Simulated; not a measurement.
# H4Si3Zr4, PBE: a self-consistent calculation at fixed positions

Program: an electronic-structure code (development build), plane waves with its own PAW datasets. The cell is a crystal's, with a point defect. It was generated, and needn't be a real material.

## Input

Lengths are in Å, energies in eV and positions fractional. Keys for the starting density, mixing and convergence are left out.

```yaml
crystal:
  lattice:
    - [6.325017, -0.00035, -0.027122]
    - [-0.000175, 3.165789, 0.002191]
    - [3.131686, 0.004806, 7.200686]
  atoms:
    - { symbol: H, position: [0.150804, 0.577853, 0.668092] }
    - { symbol: H, position: [0.687401, 0.495086, 0.611428] }
    - { symbol: H, position: [0.054612, 0.947556, 0.385768] }
    - { symbol: H, position: [0.575309, 0.981617, 0.370581] }
    - { symbol: Si, position: [0.983048, 0.996177, 0.987475] }
    - { symbol: Si, position: [0.469273, 0.965858, 0.010603] }
    - { symbol: Si, position: [0.766929, 0.545412, 0.015164] }
    - { symbol: Zr, position: [0.355976, 0.522507, 0.269403] }
    - { symbol: Zr, position: [0.852684, 0.480152, 0.260998] }
    - { symbol: Zr, position: [0.388689, 0.956965, 0.739723] }
    - { symbol: Zr, position: [0.886283, 0.96004, 0.745182] }
kpoints:
  mp_grid: { grid: [3, 6, 3], shift: [0.5, 0.0, 0.0] }
magnetization:
  spin_polarized: false
scf:
  occupations: { method: fermi_dirac }
  lower_state_search: "off"
hamiltonian:
  pseudopotentials: { kind: paw }
  xc: pbe
basis:
  ecutwfc: 420
```

## Result

- Free energy: -18701.0596 eV per cell, -1700.0963 eV per atom (its zero depends on the PAW datasets)
- Energy extrapolated to zero smearing: -18700.9563 eV per cell
- Valence electrons: 64
- k-points at the start of the run: 28
- Spin: not polarised

Electrons near each atom are the smooth valence density's integral over a sphere (radii in Å: H 0.66, Si 1.40, Zr 1.40). The spheres may overlap, only waves up to 11 Å⁻¹ are summed, and the values aren't ionic charges.

| Atom | Electrons |
|---|---|
| H 1 | 0.66 |
| H 2 | 0.61 |
| H 3 | 0.62 |
| H 4 | 0.62 |
| Si 5 | 4.79 |
| Si 6 | 4.10 |
| Si 7 | 5.09 |
| Zr 8 | 10.34 |
| Zr 9 | 10.49 |
| Zr 10 | 10.24 |
| Zr 11 | 10.65 |

Long-wave Fourier components of the smooth valence density, as its integral over the cell times exp(-iG·r), in electrons:

| h k l | d, Å | Re | Im |
|---|---|---|---|
| 0 0 1 | 7.214 | 4.46 | -0.06 |
| 1 0 0 | 5.811 | 0.34 | 3.21 |
| 1 0 1 | 5.775 | 1.35 | 3.71 |
| 1 0 -1 | 3.844 | 0.28 | 1.41 |
| 1 0 2 | 3.813 | 0.75 | 2.09 |
| 0 0 2 | 3.607 | -23.6 | 1.20 |
| 0 1 0 | 3.166 | 1.10 | 4.90 |
| 2 0 1 | 3.162 | 1.19 | 5.15 |
| 2 0 0 | 2.905 | 0.08 | 21.5 |
| 0 1 1 | 2.900 | -1.35 | 20.7 |
| 0 1 -1 | 2.897 | 4.43 | -20.6 |
| 2 0 2 | 2.887 | 1.13 | -19.8 |
| 1 -1 0 | 2.781 | -1.19 | -0.31 |
| 1 1 0 | 2.779 | 1.27 | -1.84 |

This state isn't known to be the ground state.
